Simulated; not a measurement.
# Br6Au2Cs2, PBE: a self-consistent calculation at fixed positions

Program: an electronic-structure code (development build), plane waves with its own PAW datasets. The cell is a crystal's, with a point defect. It was generated, and needn't be a real material.

## Input

Lengths are in Å, energies in eV and positions fractional. Keys for the starting density, mixing and convergence are left out.

```yaml
crystal:
  lattice:
    - [0.005628, 7.723888, -0.004151]
    - [7.734696, 0.005628, 0.000505]
    - [3.869794, 3.867783, -5.654313]
  atoms:
    - { symbol: Br, position: [0.003064, 0.997613, 0.994779] }
    - { symbol: Au, position: [0.506913, 0.504792, 0.996379] }
    - { symbol: Au, position: [0.21793, 0.215672, 0.010527] }
    - { symbol: Br, position: [0.229515, 0.77421, 0.001347] }
    - { symbol: Br, position: [0.773437, 0.779047, 0.008103] }
    - { symbol: Br, position: [0.774815, 0.217876, 0.99663] }
    - { symbol: Br, position: [0.716133, 0.716924, 0.571877] }
    - { symbol: Br, position: [0.293515, 0.292091, 0.425681] }
    - { symbol: Cs, position: [0.745799, 0.250824, 0.494722] }
    - { symbol: Cs, position: [0.249389, 0.745786, 0.499203] }
kpoints:
  mp_grid: { grid: [3, 3, 3], shift: [0.0, 0.0, 0.0] }
magnetization:
  spin_polarized: false
scf:
  occupations: { method: fermi_dirac }
  lower_state_search: "off"
hamiltonian:
  pseudopotentials: { kind: paw }
  xc: pbe
basis:
  ecutwfc: 420
```

## Result

- Free energy: -54344.7184 eV per cell, -5434.4718 eV per atom (its zero depends on the PAW datasets)
- Energy extrapolated to zero smearing: -54344.7176 eV per cell
- Valence electrons: 98
- k-points at the start of the run: 14
- Spin: not polarised

Electrons near each atom are the smooth valence density's integral over a sphere (radii in Å: Br 1.40, Au 1.40, Cs 1.40). The spheres may overlap, only waves up to 11 Å⁻¹ are summed, and the values aren't ionic charges.

| Atom | Electrons |
|---|---|
| Br 1 | 6.29 |
| Au 2 | 17.84 |
| Au 3 | 17.76 |
| Br 4 | 6.07 |
| Br 5 | 6.14 |
| Br 6 | 6.08 |
| Br 7 | 6.14 |
| Br 8 | 6.13 |
| Cs 9 | 6.67 |
| Cs 10 | 6.68 |

Long-wave Fourier components of the smooth valence density, as its integral over the cell times exp(-iG·r), in electrons:

| h k l | d, Å | Re | Im |
|---|---|---|---|
| 0 1 0 | 6.384 | -7.48 | -10.2 |
| 0 1 1 | 6.383 | -7.75 | -10.6 |
| 1 0 1 | 6.381 | -8.51 | -10.6 |
| 1 0 0 | 6.374 | -8.32 | -10.2 |
| 0 0 1 | 5.652 | 32.0 | -1.07 |
| 1 1 1 | 5.469 | 10.3 | -5.21 |
| 1 -1 0 | 5.461 | 31.3 | -0.12 |
| 1 1 2 | 3.932 | 10.3 | -1.31 |
| 1 -1 1 | 3.929 | 29.9 | -0.65 |
| 1 1 0 | 3.929 | 11.0 | -4.71 |
| 1 -1 -1 | 3.926 | 30.0 | 0.61 |
| 0 2 1 | 3.867 | 10.4 | -4.14 |
| 2 0 1 | 3.862 | 9.81 | -4.04 |
| 1 0 2 | 3.388 | -2.94 | -9.53 |

This state isn't known to be the ground state.
